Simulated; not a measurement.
# Pd4Ce2, r2SCAN: a self-consistent calculation at fixed positions

Program: an electronic-structure code (development build), plane waves with its own PAW datasets. The cell is a known structure type with other elements put in, then strained and with its atoms displaced. It was generated, and needn't be a real material.

## Input

Lengths are in Å, energies in eV and positions fractional. Keys for the starting density, mixing and convergence are left out.

```yaml
crystal:
  lattice:
    - [-0.001535, 3.967859, 3.991223]
    - [3.932224, 0.032618, 3.95707]
    - [3.954432, 3.955913, 0.010411]
  atoms:
    - { symbol: Pd, position: [0.680207, 0.59204, 0.611486] }
    - { symbol: Pd, position: [0.117653, 0.673062, 0.621928] }
    - { symbol: Pd, position: [0.647371, 0.59647, 0.095089] }
    - { symbol: Pd, position: [0.624974, 0.095258, 0.652199] }
    - { symbol: Ce, position: [0.089644, 0.95151, 0.004625] }
    - { symbol: Ce, position: [0.28562, 0.255805, 0.247645] }
kpoints:
  mp_grid: { grid: [4, 4, 4], shift: [0.5, 0.0, 0.0] }
magnetization:
  spin_polarized: false
scf:
  occupations: { method: cold, width: 0.1993 }
  lower_state_search: standard
hamiltonian:
  pseudopotentials: { kind: paw }
  xc: r2scan
basis:
  ecutwfc: 500
```

## Result

- Free energy: -41125.6523 eV per cell, -6854.2754 eV per atom (its zero depends on the PAW datasets)
- Energy extrapolated to zero smearing: -41125.6095 eV per cell
- Valence electrons: 96
- k-points at the start of the run: 32
- Spin: not polarised

Electrons near each atom are the smooth valence density's integral over a sphere (radii in Å: Pd 1.40, Ce 1.40). The spheres may overlap, only waves up to 11 Å⁻¹ are summed, and the values aren't ionic charges.

| Atom | Electrons |
|---|---|
| Pd 1 | 17.33 |
| Pd 2 | 17.36 |
| Pd 3 | 17.39 |
| Pd 4 | 17.38 |
| Ce 5 | 9.37 |
| Ce 6 | 9.32 |

Long-wave Fourier components of the smooth valence density, as its integral over the cell times exp(-iG·r), in electrons:

| h k l | d, Å | Re | Im |
|---|---|---|---|
| 1 0 0 | 4.582 | -10.0 | 14.2 |
| 1 1 1 | 4.580 | -10.6 | -15.9 |
| 0 0 1 | 4.564 | -10.6 | 15.8 |
| 0 1 0 | 4.530 | -12.3 | 16.0 |
| 1 1 0 | 3.969 | -0.42 | -0.53 |
| 1 0 1 | 3.945 | -8.53 | -1.73 |
| 0 1 1 | 3.944 | -5.31 | 2.19 |
| 2 1 1 | 2.814 | 7.24 | 2.78 |
| 1 0 -1 | 2.806 | 6.71 | -2.47 |
| 1 1 2 | 2.797 | 8.14 | -11.0 |
| 1 2 1 | 2.789 | 5.50 | -6.22 |
| 0 1 -1 | 2.782 | 7.57 | -4.82 |
| 1 -1 0 | 2.782 | 4.98 | -14.7 |
| 2 1 0 | 2.401 | 22.2 | 6.48 |

This state isn't known to be the ground state.
